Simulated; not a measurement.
# SrZr2GeO8, r2SCAN: a self-consistent calculation at fixed positions

Program: an electronic-structure code (development build), plane waves with its own PAW datasets. The cell is a crystal's, with a point defect. It was generated, and needn't be a real material.

## Input

Lengths are in Å, energies in eV and positions fractional. Keys for the starting density, mixing and convergence are left out.

```yaml
crystal:
  lattice:
    - [0.029335, 5.043939, -3.5e-05]
    - [5.205744, 0.029335, -0.111614]
    - [2.734082, 2.536673, -5.164322]
  atoms:
    - { symbol: Sr, position: [0.512679, 0.532322, 0.9679] }
    - { symbol: Zr, position: [0.744477, 0.251421, 0.513755] }
    - { symbol: Zr, position: [0.238824, 0.76689, 0.501295] }
    - { symbol: Ge, position: [0.99828, 0.987363, 0.034057] }
    - { symbol: O, position: [0.521859, 0.578392, 0.303517] }
    - { symbol: O, position: [0.467407, 0.880551, 0.67947] }
    - { symbol: O, position: [0.13713, 0.187212, 0.295898] }
    - { symbol: O, position: [0.863127, 0.489787, 0.669494] }
    - { symbol: O, position: [0.342594, 0.30206, 0.803302] }
    - { symbol: O, position: [0.734947, 0.121238, 0.187536] }
    - { symbol: O, position: [0.872707, 0.888613, 0.832051] }
    - { symbol: O, position: [0.107238, 0.68437, 0.178576] }
kpoints:
  mp_grid: { grid: [4, 4, 4], shift: [0.0, 0.0, 0.5] }
magnetization:
  spin_polarized: false
scf:
  occupations: { method: fermi_dirac }
  lower_state_search: "off"
hamiltonian:
  pseudopotentials: { kind: paw }
  xc: r2scan
total_charge: -1
basis:
  ecutwfc: 500
```

## Result

- Free energy: -20793.7456 eV per cell, -1732.8121 eV per atom (its zero depends on the PAW datasets)
- Energy extrapolated to zero smearing: -20793.6678 eV per cell
- Valence electrons: 97
- k-points at the start of the run: 32
- Spin: not polarised

Electrons near each atom are the smooth valence density's integral over a sphere (radii in Å: Sr 1.40, Zr 1.40, Ge 1.40, O 0.95). The spheres may overlap, only waves up to 11 Å⁻¹ are summed, and the values aren't ionic charges.

| Atom | Electrons |
|---|---|
| Sr 1 | 8.97 |
| Zr 2 | 10.36 |
| Zr 3 | 10.26 |
| Ge 4 | 15.07 |
| O 5 | 5.74 |
| O 6 | 5.90 |
| O 7 | 5.80 |
| O 8 | 5.87 |
| O 9 | 5.76 |
| O 10 | 5.88 |
| O 11 | 5.76 |
| O 12 | 5.92 |

Long-wave Fourier components of the smooth valence density, as its integral over the cell times exp(-iG·r), in electrons:

| h k l | d, Å | Re | Im |
|---|---|---|---|
| 0 0 1 | 5.105 | 1.67 | -0.93 |
| 0 1 1 | 4.720 | 5.48 | 0.09 |
| 0 1 0 | 4.554 | 5.32 | 2.73 |
| 1 0 0 | 4.523 | 5.63 | 1.70 |
| 1 0 1 | 4.521 | 4.13 | -5.58 |
| 1 1 1 | 3.642 | 5.23 | -1.29 |
| 1 -1 0 | 3.600 | 5.55 | 0.97 |
| 1 1 2 | 3.009 | 24.5 | -3.16 |
| 1 -1 -1 | 2.986 | 21.6 | 2.13 |
| 1 1 0 | 2.923 | 22.9 | 1.44 |
| 0 1 2 | 2.907 | 8.25 | -1.67 |
| 1 -1 1 | 2.900 | 30.6 | -0.40 |
| 1 0 -1 | 2.822 | 10.4 | 6.02 |
| 1 0 2 | 2.821 | 9.98 | -5.68 |

This state isn't known to be the ground state.
